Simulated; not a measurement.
# CaF6Ti, a composed functional +U: a self-consistent calculation at fixed positions

Program: an electronic-structure code (development build), plane waves with its own PAW datasets. The cell is strained, with displaced atoms. It was generated, and needn't be a real material.

## Input

Lengths are in Å, energies in eV and positions fractional. Keys for the starting density, mixing and convergence are left out.

```yaml
crystal:
  lattice:
    - [2.907085, 1.811434, 4.74804]
    - [-2.857251, 1.727424, 4.747225]
    - [-2.954923, -5.064104, -0.101594]
  atoms:
    - { symbol: Ca, position: [0.034818, 0.497432, 0.514744] }
    - { symbol: F, position: [0.435609, 0.753771, 0.225027] }
    - { symbol: F, position: [0.951332, 0.268297, 0.753625] }
    - { symbol: F, position: [0.967521, 0.227685, 0.248711] }
    - { symbol: F, position: [0.528641, 0.290803, 0.764255] }
    - { symbol: F, position: [0.050146, 0.76685, 0.775664] }
    - { symbol: F, position: [0.069037, 0.766351, 0.293473] }
    - { symbol: Ti, position: [0.028173, 0.95262, 0.007117] }
kpoints:
  mp_grid: { grid: [5, 4, 4], shift: [0.5, 0.0, 0.5] }
magnetization:
  spin_polarized: false
scf:
  occupations: { method: fermi_dirac }
  lower_state_search: "off"
hamiltonian:
  pseudopotentials: { kind: paw }
  xc:
    exchange: { pbe: { weight: 1.0, kappa: 0.453, mu: 0.109 } }
    correlation: pbe
  hubbard:
    projectors: all-electron-ortho-atomic
    sites: [{ species: Ti, l: d, u: 6.48, j: 0.53 }]
basis:
  ecutwfc: 420
```

## Result

- Free energy: -9032.4410 eV per cell, -1129.0551 eV per atom (its zero depends on the PAW datasets)
- Energy extrapolated to zero smearing: -9032.4410 eV per cell
- Valence electrons: 64
- k-points at the start of the run: 40
- Spin: not polarised

Electrons near each atom are the smooth valence density's integral over a sphere (radii in Å: Ca 1.40, F 0.96, Ti 1.40). The spheres may overlap, only waves up to 11 Å⁻¹ are summed, and the values aren't ionic charges.

| Atom | Electrons |
|---|---|
| Ca 1 | 8.79 |
| F 2 | 6.84 |
| F 3 | 6.68 |
| F 4 | 6.69 |
| F 5 | 6.74 |
| F 6 | 6.80 |
| F 7 | 6.74 |
| Ti 8 | 12.74 |

Eigenvalues of the Hubbard occupation matrices (for one spin):

- Ti 8 3d: 0.13 0.14 0.15 0.24 0.27

Long-wave Fourier components of the smooth valence density, as its integral over the cell times exp(-iG·r), in electrons:

| h k l | d, Å | Re | Im |
|---|---|---|---|
| 1 0 -1 | 4.795 | 4.59 | 0.29 |
| 1 1 0 | 4.711 | 16.2 | 1.34 |
| 0 1 0 | 4.689 | 1.16 | 2.41 |
| 0 0 1 | 4.669 | 2.63 | 0.53 |
| 1 1 -1 | 4.171 | 27.0 | 0.64 |
| 0 1 1 | 4.077 | 26.8 | -2.17 |
| 1 0 0 | 4.008 | 26.6 | -5.69 |
| 1 0 -2 | 2.930 | 1.88 | -3.86 |
| 2 1 -1 | 2.925 | 3.39 | -1.72 |
| 1 2 0 | 2.901 | 1.70 | 3.22 |
| 1 -1 -1 | 2.881 | 0.55 | -4.05 |
| 0 1 -1 | 2.857 | 1.22 | 5.34 |
| 1 1 1 | 2.836 | 2.18 | -3.01 |
| 2 1 -2 | 2.528 | -3.36 | 0.87 |

This state isn't known to be the ground state.
